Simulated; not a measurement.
# P6Sc2Al6, a composed functional: a self-consistent calculation at fixed positions

Program: an electronic-structure code (development build), plane waves with its own PAW datasets. The cell is a known structure type with other elements put in, at an estimated volume. It was generated, and needn't be a real material.

## Input

Lengths are in Å, energies in eV and positions fractional. Keys for the starting density, mixing and convergence are left out.

```yaml
crystal:
  lattice:
    - [3.753683, 0.0, 0.0]
    - [-1.876842, 3.25079, 0.0]
    - [0.0, 0.0, 18.769535]
  atoms:
    - { symbol: P, position: [0.3333, 0.6667, 0.25] }
    - { symbol: P, position: [0.6666, 0.3333, 0.75] }
    - { symbol: P, position: [0.3333, 0.6667, 0.5876] }
    - { symbol: P, position: [0.6666, 0.3333, 0.0876] }
    - { symbol: P, position: [0.3333, 0.6667, 0.9124] }
    - { symbol: P, position: [0.6667, 0.3334, 0.4124] }
    - { symbol: Sc, position: [0.0, 0.0, 0.0] }
    - { symbol: Sc, position: [0.0, 0.0, 0.5] }
    - { symbol: Al, position: [0.3333, 0.6667, 0.1293] }
    - { symbol: Al, position: [0.6666, 0.3333, 0.6293] }
    - { symbol: Al, position: [0.3333, 0.6667, 0.3707] }
    - { symbol: Al, position: [0.6667, 0.3334, 0.8707] }
    - { symbol: Al, position: [0.3333, 0.6667, 0.75] }
    - { symbol: Al, position: [0.6666, 0.3333, 0.25] }
kpoints:
  mp_grid: { grid: [6, 6, 1], shift: [0.0, 0.0, 0.5] }
magnetization:
  spin_polarized: false
scf:
  occupations: { method: fermi_dirac, width: 0.1151 }
  lower_state_search: "off"
hamiltonian:
  pseudopotentials: { kind: paw }
  xc:
    exchange: { pbe: { weight: 1.0, kappa: 0.748, mu: 0.2719 } }
    correlation: { pbe: { weight: 1.0, beta: 0.0873 } }
basis:
  ecutwfc: 420
```

## Result

- Free energy: -12126.2685 eV per cell, -866.1620 eV per atom (its zero depends on the PAW datasets)
- Energy extrapolated to zero smearing: -12126.0755 eV per cell
- Valence electrons: 70
- k-points at the start of the run: 20
- Spin: not polarised

Electrons near each atom are the smooth valence density's integral over a sphere (radii in Å: P 1.39, Sc 1.40, Al 1.40). The spheres may overlap, only waves up to 11 Å⁻¹ are summed, and the values aren't ionic charges.

| Atom | Electrons |
|---|---|
| P 1 | 5.33 |
| P 2 | 5.33 |
| P 3 | 4.92 |
| P 4 | 4.92 |
| P 5 | 4.92 |
| P 6 | 4.92 |
| Sc 7 | 9.65 |
| Sc 8 | 9.65 |
| Al 9 | 2.61 |
| Al 10 | 2.61 |
| Al 11 | 2.61 |
| Al 12 | 2.61 |
| Al 13 | 2.76 |
| Al 14 | 2.76 |

Long-wave Fourier components of the smooth valence density, as its integral over the cell times exp(-iG·r), in electrons:

| h k l | d, Å | Re | Im |
|---|---|---|---|
| 0 0 2 | 9.385 | 14.1 | 0.00 |
| 0 0 4 | 4.692 | 12.7 | 0.00 |
| 0 1 0 | 3.251 | 4.97 | 0.00 |
| 1 -1 0 | 3.251 | 4.97 | 0.00 |
| 1 0 0 | 3.251 | 4.97 | 0.00 |
| 0 1 1 | 3.203 | 0.37 | 0.00 |
| 0 1 -1 | 3.203 | -0.37 | 0.00 |
| 1 -1 1 | 3.203 | 0.37 | 0.00 |
| 1 -1 -1 | 3.203 | -0.37 | 0.00 |
| 1 0 1 | 3.203 | -0.37 | 0.00 |
| 1 0 -1 | 3.203 | 0.37 | 0.00 |
| 0 0 6 | 3.128 | 0.37 | 0.00 |
| 0 1 2 | 3.072 | 13.7 | 0.00 |
| 0 1 -2 | 3.072 | 13.7 | 0.00 |

This state isn't known to be the ground state.
